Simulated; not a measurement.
# VF6Cs2Tl, a composed functional: a self-consistent calculation at fixed positions

Program: an electronic-structure code (development build), plane waves with its own PAW datasets. The cell is strained, with displaced atoms. It was generated, and needn't be a real material.

## Input

Lengths are in Å, energies in eV and positions fractional. Keys for the starting density, mixing and convergence are left out.

```yaml
crystal:
  lattice:
    - [-0.077527, 4.706187, 4.79867]
    - [4.687531, -0.002006, 4.723149]
    - [4.578575, 4.521711, 0.106949]
  atoms:
    - { symbol: V, position: [0.00362, 0.995937, 0.002652] }
    - { symbol: F, position: [0.78621, 0.20668, 0.223814] }
    - { symbol: F, position: [0.205567, 0.793537, 0.209271] }
    - { symbol: F, position: [0.211852, 0.788741, 0.788633] }
    - { symbol: F, position: [0.793394, 0.204109, 0.791429] }
    - { symbol: F, position: [0.214723, 0.207077, 0.78278] }
    - { symbol: F, position: [0.803702, 0.786729, 0.198923] }
    - { symbol: Cs, position: [0.244806, 0.24329, 0.249257] }
    - { symbol: Cs, position: [0.751569, 0.756382, 0.744378] }
    - { symbol: Tl, position: [0.496431, 0.505274, 0.497192] }
kpoints:
  mp_grid: { grid: [3, 4, 4], shift: [0.0, 0.5, 0.5] }
magnetization:
  spin_polarized: false
scf:
  occupations: { method: fermi_dirac, width: 0.038 }
  lower_state_search: "off"
hamiltonian:
  pseudopotentials: { kind: paw }
  xc: { exchange: r2scan, correlation: pbesol }
basis:
  ecutwfc: 500
```

## Result

- Free energy: -30664.0119 eV per cell, -3066.4012 eV per atom (its zero depends on the PAW datasets)
- Energy extrapolated to zero smearing: -30663.9618 eV per cell
- Valence electrons: 86
- k-points at the start of the run: 24
- Spin: not polarised

Electrons near each atom are the smooth valence density's integral over a sphere (radii in Å: V 1.40, F 0.96, Cs 1.40, Tl 1.40). The spheres may overlap, only waves up to 11 Å⁻¹ are summed, and the values aren't ionic charges.

| Atom | Electrons |
|---|---|
| V 1 | 12.84 |
| F 2 | 6.74 |
| F 3 | 6.77 |
| F 4 | 6.75 |
| F 5 | 6.75 |
| F 6 | 6.74 |
| F 7 | 6.75 |
| Cs 8 | 6.68 |
| Cs 9 | 6.68 |
| Tl 10 | 11.14 |

Long-wave Fourier components of the smooth valence density, as its integral over the cell times exp(-iG·r), in electrons:

| h k l | d, Å | Re | Im |
|---|---|---|---|
| 1 0 0 | 5.516 | 11.1 | -0.64 |
| 0 1 0 | 5.398 | 11.3 | 0.73 |
| 1 1 1 | 5.393 | 9.72 | -0.19 |
| 0 0 1 | 5.230 | 9.79 | -0.26 |
| 1 1 0 | 4.705 | 23.8 | 0.61 |
| 0 1 1 | 4.669 | 23.2 | 1.06 |
| 1 0 1 | 4.609 | 23.8 | -0.80 |
| 2 1 1 | 3.359 | 15.5 | 0.35 |
| 1 -1 0 | 3.348 | 15.2 | -0.69 |
| 1 2 1 | 3.327 | 14.7 | -0.03 |
| 1 0 -1 | 3.301 | 14.6 | 0.66 |
| 0 1 -1 | 3.230 | 14.4 | 0.75 |
| 1 1 2 | 3.216 | 13.8 | 1.70 |
| 2 1 0 | 2.866 | -1.79 | 0.63 |

This state isn't known to be the ground state.
